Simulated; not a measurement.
# Ba2Ti2O6, PBE +U: a self-consistent calculation at fixed positions

Program: an electronic-structure code (development build), plane waves with its own PAW datasets. The cell matches entry 9014179 of the Crystallography Open Database, at 1.038 times its volume per atom.

## Input

Lengths are in Å, energies in eV and positions fractional. Keys for the starting density, mixing and convergence are left out.

```yaml
crystal:
  lattice:
    - [4.05547028, 0.0, 0.0]
    - [0.01090382, 4.05546016, 0.0]
    - [0.02180763, 0.02174689, 8.11087982]
  atoms:
    - { symbol: Ba, position: [0.0, 0.0, 0.0] }
    - { symbol: Ba, position: [0.0, 0.0, 0.5] }
    - { symbol: Ti, position: [0.4864, 0.4864, 0.2432] }
    - { symbol: Ti, position: [0.4864, 0.4864, 0.7432] }
    - { symbol: O, position: [0.5093, 0.5093, 0.00905] }
    - { symbol: O, position: [0.5093, 0.5093, 0.50905] }
    - { symbol: O, position: [0.0181, 0.5093, 0.25465] }
    - { symbol: O, position: [0.0181, 0.5093, 0.75465] }
    - { symbol: O, position: [0.5093, 0.0181, 0.25465] }
    - { symbol: O, position: [0.5093, 0.0181, 0.75465] }
kpoints:
  mp_grid: { grid: [5, 5, 3], shift: [0.5, 0.5, 0.5] }
magnetization:
  spin_polarized: true
scf:
  occupations: { method: fermi_dirac }
hamiltonian:
  pseudopotentials: { kind: paw }
  xc: pbe
  hubbard:
    projectors: all-electron-ortho-atomic
    sites: [{ species: Ti, l: d, u_eff: 3.34 }]
basis:
  ecutwfc: 420
```

## Result

- Free energy: -20313.3662 eV per cell, -2031.3366 eV per atom (its zero depends on the PAW datasets)
- Energy extrapolated to zero smearing: -20313.3662 eV per cell
- Valence electrons: 80
- k-points at the start of the run: 24
- Spin: collinear, with every site's spin moment under 0.01 μB

Electrons near each atom are the smooth valence density's integral over a sphere (radii in Å: Ba 1.40, Ti 1.40, O 0.95). The spheres may overlap, only waves up to 11 Å⁻¹ are summed, and the values aren't ionic charges.

| Atom | Electrons |
|---|---|
| Ba 1 | 7.42 |
| Ba 2 | 7.42 |
| Ti 3 | 11.63 |
| Ti 4 | 11.63 |
| O 5 | 5.71 |
| O 6 | 5.71 |
| O 7 | 5.71 |
| O 8 | 5.71 |
| O 9 | 5.71 |
| O 10 | 5.71 |

Long-wave Fourier components of the smooth valence density, as its integral over the cell times exp(-iG·r), in electrons:

| h k l | d, Å | Re | Im |
|---|---|---|---|
| 0 1 0 | 4.055 | -17.0 | -1.48 |
| 1 0 0 | 4.055 | -17.0 | -1.48 |
| 0 0 2 | 4.055 | -17.0 | -1.48 |
| 1 1 0 | 2.872 | 11.2 | 4.43 |
| 0 1 2 | 2.872 | 11.2 | 4.43 |
| 1 0 2 | 2.872 | 11.2 | 4.43 |
| 1 -1 0 | 2.864 | 11.2 | 0.00 |
| 0 1 -2 | 2.864 | 11.2 | 0.00 |
| 1 0 -2 | 2.864 | 11.2 | 0.00 |
| 1 1 2 | 2.348 | 14.3 | -8.12 |
| 1 1 -2 | 2.339 | 14.4 | -2.71 |
| 1 -1 2 | 2.339 | 14.4 | -2.71 |
| 1 -1 -2 | 2.339 | 14.4 | 2.71 |
| 0 2 0 | 2.028 | 29.9 | -1.25 |

This state isn't known to be the ground state.
